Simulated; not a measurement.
# Ca3V2O8, a composed functional: a self-consistent calculation at fixed positions

Program: an electronic-structure code (development build), plane waves with its own PAW datasets. The cell is strained, with displaced atoms. It was generated, and needn't be a real material.

## Input

Lengths are in Å, energies in eV and positions fractional. Keys for the starting density, mixing and convergence are left out.

```yaml
crystal:
  lattice:
    - [4.86650616, 2.7319182, 0.00537187]
    - [4.86887138, -2.73612881, -1.077e-05]
    - [3.22236196, -0.00764049, -6.33821599]
  atoms:
    - { symbol: Ca, position: [0.98440981, 0.00878739, 0.98129227] }
    - { symbol: Ca, position: [0.78038128, 0.802022, 0.6139643] }
    - { symbol: Ca, position: [0.18173184, 0.21265849, 0.38736516] }
    - { symbol: V, position: [0.59531163, 0.60134506, 0.21569116] }
    - { symbol: V, position: [0.40960232, 0.39786278, 0.79763012] }
    - { symbol: O, position: [0.70077901, 0.75091811, 0.30585174] }
    - { symbol: O, position: [0.25199722, 0.2782549, 0.70505756] }
    - { symbol: O, position: [0.67029438, 0.67482868, 0.96208909] }
    - { symbol: O, position: [0.32454741, 0.32932927, 0.0385165] }
    - { symbol: O, position: [0.77891011, 0.23271112, 0.68724658] }
    - { symbol: O, position: [0.7434238, 0.20548262, 0.30092581] }
    - { symbol: O, position: [0.2244005, 0.76946713, 0.31221616] }
    - { symbol: O, position: [0.24006627, 0.77437553, 0.69688962] }
kpoints:
  mp_grid: { grid: [4, 4, 3], shift: [0.5, 0.0, 0.0] }
magnetization:
  spin_polarized: false
scf:
  occupations: { method: fermi_dirac, width: 0.0125 }
  lower_state_search: "off"
hamiltonian:
  pseudopotentials: { kind: paw }
  xc: { exchange: r2scan, correlation: pbe }
basis:
  ecutwfc: 500
```

## Result

- Free energy: -15865.0519 eV per cell, -1220.3886 eV per atom (its zero depends on the PAW datasets)
- Energy extrapolated to zero smearing: -15865.0519 eV per cell
- Valence electrons: 104
- k-points at the start of the run: 24
- Spin: not polarised

Electrons near each atom are the smooth valence density's integral over a sphere (radii in Å: Ca 1.40, V 1.40, O 0.95). The spheres may overlap, only waves up to 11 Å⁻¹ are summed, and the values aren't ionic charges.

| Atom | Electrons |
|---|---|
| Ca 1 | 8.39 |
| Ca 2 | 8.41 |
| Ca 3 | 8.40 |
| V 4 | 15.12 |
| V 5 | 15.29 |
| O 6 | 5.83 |
| O 7 | 5.74 |
| O 8 | 5.87 |
| O 9 | 5.98 |
| O 10 | 5.78 |
| O 11 | 5.70 |
| O 12 | 5.74 |
| O 13 | 5.74 |

Long-wave Fourier components of the smooth valence density, as its integral over the cell times exp(-iG·r), in electrons:

| h k l | d, Å | Re | Im |
|---|---|---|---|
| 0 0 1 | 6.340 | 0.82 | 0.88 |
| 1 1 1 | 4.711 | -13.7 | 2.17 |
| 1 0 0 | 4.627 | -10.1 | 1.17 |
| 0 1 0 | 4.626 | -7.35 | -0.36 |
| 1 1 0 | 4.340 | 6.97 | -0.24 |
| 0 1 1 | 4.263 | 4.60 | -1.23 |
| 1 0 1 | 4.254 | 4.42 | 1.60 |
| 1 1 2 | 3.394 | -10.3 | 2.16 |
| 1 0 -1 | 3.372 | -14.1 | -2.02 |
| 0 1 -1 | 3.368 | -14.9 | -0.73 |
| 0 0 2 | 3.170 | -20.8 | 2.96 |
| 1 1 -1 | 3.003 | 22.4 | 0.90 |
| 0 1 2 | 2.973 | 17.1 | 0.31 |
| 1 0 2 | 2.968 | 20.3 | 0.67 |

This state isn't known to be the ground state.
